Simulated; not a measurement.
# TeNi3Br5Cl, PBEsol with spin-orbit coupling: a self-consistent calculation at fixed positions

Program: an electronic-structure code (development build), plane waves with its own PAW datasets. The cell is a crystal's, with a point defect. It was generated, and needn't be a real material.

## Input

Lengths are in Å, energies in eV and positions fractional. Keys for the starting density, mixing and convergence are left out.

```yaml
crystal:
  lattice:
    - [3.360669, 5.738914, 0.007985]
    - [-3.334626, 5.723879, -0.035217]
    - [-3.3045, 1.88882, 5.95866]
  atoms:
    - { symbol: Te, position: [0.673022, 0.594845, 0.124106] }
    - { symbol: Ni, position: [0.50688, 0.994233, 0.512477] }
    - { symbol: Ni, position: [0.22926, 0.565404, 0.63543] }
    - { symbol: Ni, position: [0.033924, 0.947784, 0.064924] }
    - { symbol: Br, position: [0.897783, 0.467802, 0.844645] }
    - { symbol: Br, position: [0.597011, 0.059124, 0.850462] }
    - { symbol: Cl, position: [0.345552, 0.742632, 0.865829] }
    - { symbol: Br, position: [0.445183, 0.764995, 0.313555] }
    - { symbol: Br, position: [0.798409, 0.110826, 0.349859] }
    - { symbol: Br, position: [0.108784, 0.430158, 0.356791] }
kpoints:
  mp_grid: { grid: [3, 4, 3], shift: [0.5, 0.5, 0.5] }
magnetization:
  noncollinear: true
  spin_orbit: true
scf:
  occupations: { method: fermi_dirac, width: 0.0978 }
hamiltonian:
  pseudopotentials: { kind: paw_fr }
  xc: pbesol
total_charge: -2
basis:
  ecutwfc: 420
```

## Result

- Free energy: -39043.6468 eV per cell, -3904.3647 eV per atom (its zero depends on the PAW datasets)
- Energy extrapolated to zero smearing: -39043.5264 eV per cell
- Valence electrons: 114
- k-points at the start of the run: 18
- Spin: spinor wavefunctions, with every site's spin moment under 0.01 μB

Electrons near each atom are the smooth valence density's integral over a sphere (radii in Å: Te 1.40, Ni 1.38, Br 1.40, Cl 1.28). The spheres may overlap, only waves up to 11 Å⁻¹ are summed, and the values aren't ionic charges.

| Atom | Electrons |
|---|---|
| Te 1 | 14.68 |
| Ni 2 | 17.45 |
| Ni 3 | 17.26 |
| Ni 4 | 17.29 |
| Br 5 | 6.18 |
| Br 6 | 6.25 |
| Cl 7 | 6.36 |
| Br 8 | 6.43 |
| Br 9 | 6.26 |
| Br 10 | 6.20 |

Long-wave Fourier components of the smooth valence density, as its integral over the cell times exp(-iG·r), in electrons:

| h k l | d, Å | Re | Im |
|---|---|---|---|
| 0 0 1 | 5.984 | -1.25 | -2.79 |
| 1 0 0 | 5.527 | -6.88 | -5.87 |
| 0 1 1 | 5.471 | 1.18 | -0.48 |
| 1 1 0 | 5.467 | 1.84 | 1.22 |
| 0 1 0 | 4.884 | 5.36 | 21.3 |
| 1 0 -1 | 4.848 | 4.47 | 18.8 |
| 1 1 1 | 4.820 | 7.25 | -24.9 |
| 1 0 1 | 3.563 | 35.4 | 9.15 |
| 1 1 -1 | 3.542 | 41.1 | -12.3 |
| 0 1 2 | 3.519 | 39.7 | 10.8 |
| 1 -1 -1 | 3.347 | 42.3 | -1.18 |
| 2 1 0 | 3.325 | 43.3 | -0.27 |
| 1 2 1 | 3.312 | 42.4 | 0.46 |
| 0 1 -1 | 3.067 | 0.92 | 14.3 |

This state isn't known to be the ground state.
